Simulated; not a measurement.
# Mg8Zn16, a composed functional: a self-consistent calculation at fixed positions

Program: an electronic-structure code (development build), plane waves with its own PAW datasets. The cell is strained, with displaced atoms. It was generated, and needn't be a real material.

## Input

Lengths are in Å, energies in eV and positions fractional. Keys for the starting density, mixing and convergence are left out.

```yaml
crystal:
  lattice:
    - [7.50961, 4.373094, -0.074221]
    - [-2.594768, 4.531689, -0.013975]
    - [2.407821, 4.397183, 8.204037]
  atoms:
    - { symbol: Mg, position: [0.127005, 0.444578, 0.08161] }
    - { symbol: Mg, position: [0.629227, 0.977198, 0.066532] }
    - { symbol: Mg, position: [0.051722, 0.720175, 0.565687] }
    - { symbol: Mg, position: [0.541684, 0.217483, 0.577405] }
    - { symbol: Mg, position: [0.444699, 0.784629, 0.435639] }
    - { symbol: Mg, position: [0.944433, 0.278398, 0.451589] }
    - { symbol: Mg, position: [0.380216, 0.041977, 0.939285] }
    - { symbol: Mg, position: [0.876461, 0.536336, 0.926851] }
    - { symbol: Zn, position: [0.997425, 0.987193, 0.006159] }
    - { symbol: Zn, position: [0.505972, 0.501768, 0.994214] }
    - { symbol: Zn, position: [0.258666, 0.249641, 0.493001] }
    - { symbol: Zn, position: [0.746259, 0.758049, 0.501392] }
    - { symbol: Zn, position: [0.045398, 0.853527, 0.257377] }
    - { symbol: Zn, position: [0.54338, 0.381903, 0.253467] }
    - { symbol: Zn, position: [0.2136, 0.373009, 0.747693] }
    - { symbol: Zn, position: [0.721028, 0.876882, 0.745161] }
    - { symbol: Zn, position: [0.293835, 0.642925, 0.241782] }
    - { symbol: Zn, position: [0.791826, 0.100927, 0.259072] }
    - { symbol: Zn, position: [0.45704, 0.632003, 0.753172] }
    - { symbol: Zn, position: [0.944616, 0.115505, 0.752929] }
    - { symbol: Zn, position: [0.293694, 0.126072, 0.250719] }
    - { symbol: Zn, position: [0.789491, 0.617318, 0.250595] }
    - { symbol: Zn, position: [0.217383, 0.874601, 0.745288] }
    - { symbol: Zn, position: [0.706541, 0.346811, 0.750122] }
kpoints:
  mp_grid: { grid: [3, 4, 3], shift: [0.5, 0.0, 0.5] }
magnetization:
  spin_polarized: false
scf:
  occupations: { method: fermi_dirac }
  lower_state_search: "off"
hamiltonian:
  pseudopotentials: { kind: paw }
  xc: { exchange: r2scan, correlation: pbe }
basis:
  ecutwfc: 500
```

## Result

- Free energy: -68614.8561 eV per cell, -2858.9523 eV per atom (its zero depends on the PAW datasets)
- Energy extrapolated to zero smearing: -68614.7737 eV per cell
- Valence electrons: 272
- k-points at the start of the run: 19
- Spin: not polarised

Electrons near each atom are the smooth valence density's integral over a sphere (radii in Å: Mg 1.40, Zn 1.40). The spheres may overlap, only waves up to 11 Å⁻¹ are summed, and the values aren't ionic charges.

| Atom | Electrons |
|---|---|
| Mg 1 | 8.90 |
| Mg 2 | 8.90 |
| Mg 3 | 8.92 |
| Mg 4 | 8.93 |
| Mg 5 | 8.90 |
| Mg 6 | 8.93 |
| Mg 7 | 8.92 |
| Mg 8 | 8.90 |
| Zn 9 | 11.48 |
| Zn 10 | 11.53 |
| Zn 11 | 11.54 |
| Zn 12 | 11.56 |
| Zn 13 | 11.57 |
| Zn 14 | 11.53 |
| Zn 15 | 11.45 |
| Zn 16 | 11.56 |
| Zn 17 | 11.53 |
| Zn 18 | 11.52 |
| Zn 19 | 11.54 |
| Zn 20 | 11.56 |
| Zn 21 | 11.53 |
| Zn 22 | 11.50 |
| Zn 23 | 11.49 |
| Zn 24 | 11.56 |

Long-wave Fourier components of the smooth valence density, as its integral over the cell times exp(-iG·r), in electrons:

| h k l | d, Å | Re | Im |
|---|---|---|---|
| 0 0 1 | 8.247 | -1.94 | 0.50 |
| 1 0 0 | 7.742 | -2.08 | 1.06 |
| 1 0 1 | 7.634 | -3.41 | -0.42 |
| 0 1 0 | 4.986 | 3.81 | 1.14 |
| 0 1 1 | 4.971 | 1.95 | 0.70 |
| 1 0 -1 | 4.682 | 1.73 | 1.16 |
| 1 0 2 | 4.611 | -1.95 | -1.07 |
| 1 1 1 | 4.490 | 22.5 | 2.41 |
| 1 -1 0 | 4.462 | 24.5 | -0.48 |
| 2 0 1 | 4.345 | 25.1 | -1.41 |
| 0 0 2 | 4.124 | -35.8 | -1.51 |
| 1 1 0 | 3.966 | 11.3 | 5.15 |
| 1 -1 -1 | 3.931 | 12.0 | 0.89 |
| 1 1 2 | 3.921 | -14.1 | -2.23 |

This state isn't known to be the ground state.
